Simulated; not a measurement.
# Zn4S6Tl2, r2SCAN: a self-consistent calculation at fixed positions

Program: an electronic-structure code (development build), plane waves with its own PAW datasets. The cell is a known structure type with other elements put in, at an estimated volume, with no exact symmetry. It was generated, and needn't be a real material.

## Input

Lengths are in Å, energies in eV and positions fractional. Keys for the starting density, mixing and convergence are left out.

```yaml
crystal:
  lattice:
    - [5.86508136, 3.54150311, 0.02216533]
    - [5.87513109, -3.55824286, -0.01223921]
    - [-0.00534047, -0.03083207, -6.34930923]
  atoms:
    - { symbol: Zn, position: [0.996168, 0.315675, 0.040468] }
    - { symbol: Zn, position: [0.003243, 0.693216, 0.525223] }
    - { symbol: Zn, position: [0.689112, 0.003611, 0.022991] }
    - { symbol: Zn, position: [0.290224, 0.001161, 0.523504] }
    - { symbol: S, position: [0.320697, 0.658411, 0.707471] }
    - { symbol: S, position: [0.68618, 0.299036, 0.176605] }
    - { symbol: S, position: [0.958198, 0.32789, 0.587636] }
    - { symbol: S, position: [0.066627, 0.659216, 0.101632] }
    - { symbol: S, position: [0.650395, 0.050935, 0.576963] }
    - { symbol: S, position: [0.350507, 0.953272, 0.120908] }
    - { symbol: Tl, position: [0.405522, 0.603284, 0.057566] }
    - { symbol: Tl, position: [0.606734, 0.402894, 0.54694] }
kpoints:
  mp_grid: { grid: [3, 3, 3], shift: [0.0, 0.0, 0.5] }
magnetization:
  spin_polarized: false
scf:
  occupations: { method: fermi_dirac, width: 0.0905 }
  lower_state_search: "off"
hamiltonian:
  pseudopotentials: { kind: paw }
  xc: r2scan
basis:
  ecutwfc: 500
```

## Result

- Free energy: -41651.4993 eV per cell, -3470.9583 eV per atom (its zero depends on the PAW datasets)
- Energy extrapolated to zero smearing: -41651.4222 eV per cell
- Valence electrons: 110
- k-points at the start of the run: 14
- Spin: not polarised

Electrons near each atom are the smooth valence density's integral over a sphere (radii in Å: Zn 1.40, S 1.32, Tl 1.40). The spheres may overlap, only waves up to 11 Å⁻¹ are summed, and the values aren't ionic charges.

| Atom | Electrons |
|---|---|
| Zn 1 | 10.99 |
| Zn 2 | 10.99 |
| Zn 3 | 11.08 |
| Zn 4 | 11.02 |
| S 5 | 5.77 |
| S 6 | 5.73 |
| S 7 | 5.48 |
| S 8 | 5.51 |
| S 9 | 5.40 |
| S 10 | 5.43 |
| Tl 11 | 12.06 |
| Tl 12 | 11.95 |

Long-wave Fourier components of the smooth valence density, as its integral over the cell times exp(-iG·r), in electrons:

| h k l | d, Å | Re | Im |
|---|---|---|---|
| 0 0 1 | 6.349 | -0.62 | -2.81 |
| 0 1 0 | 6.083 | -3.70 | -0.67 |
| 1 0 0 | 6.067 | -3.11 | -0.33 |
| 1 1 0 | 5.870 | 11.9 | -0.13 |
| 0 1 1 | 4.409 | -2.35 | -3.08 |
| 1 0 -1 | 4.407 | -2.66 | 3.50 |
| 0 1 -1 | 4.376 | 0.83 | -1.69 |
| 1 0 1 | 4.367 | -1.02 | 3.50 |
| 1 1 -1 | 4.314 | 0.82 | 0.52 |
| 1 1 1 | 4.306 | -1.59 | 1.47 |
| 1 -1 0 | 3.550 | -23.1 | 0.51 |
| 1 2 0 | 3.431 | -38.9 | 0.82 |
| 2 1 0 | 3.423 | -38.2 | -0.54 |
| 0 0 2 | 3.175 | 43.5 | -35.2 |

This state isn't known to be the ground state.
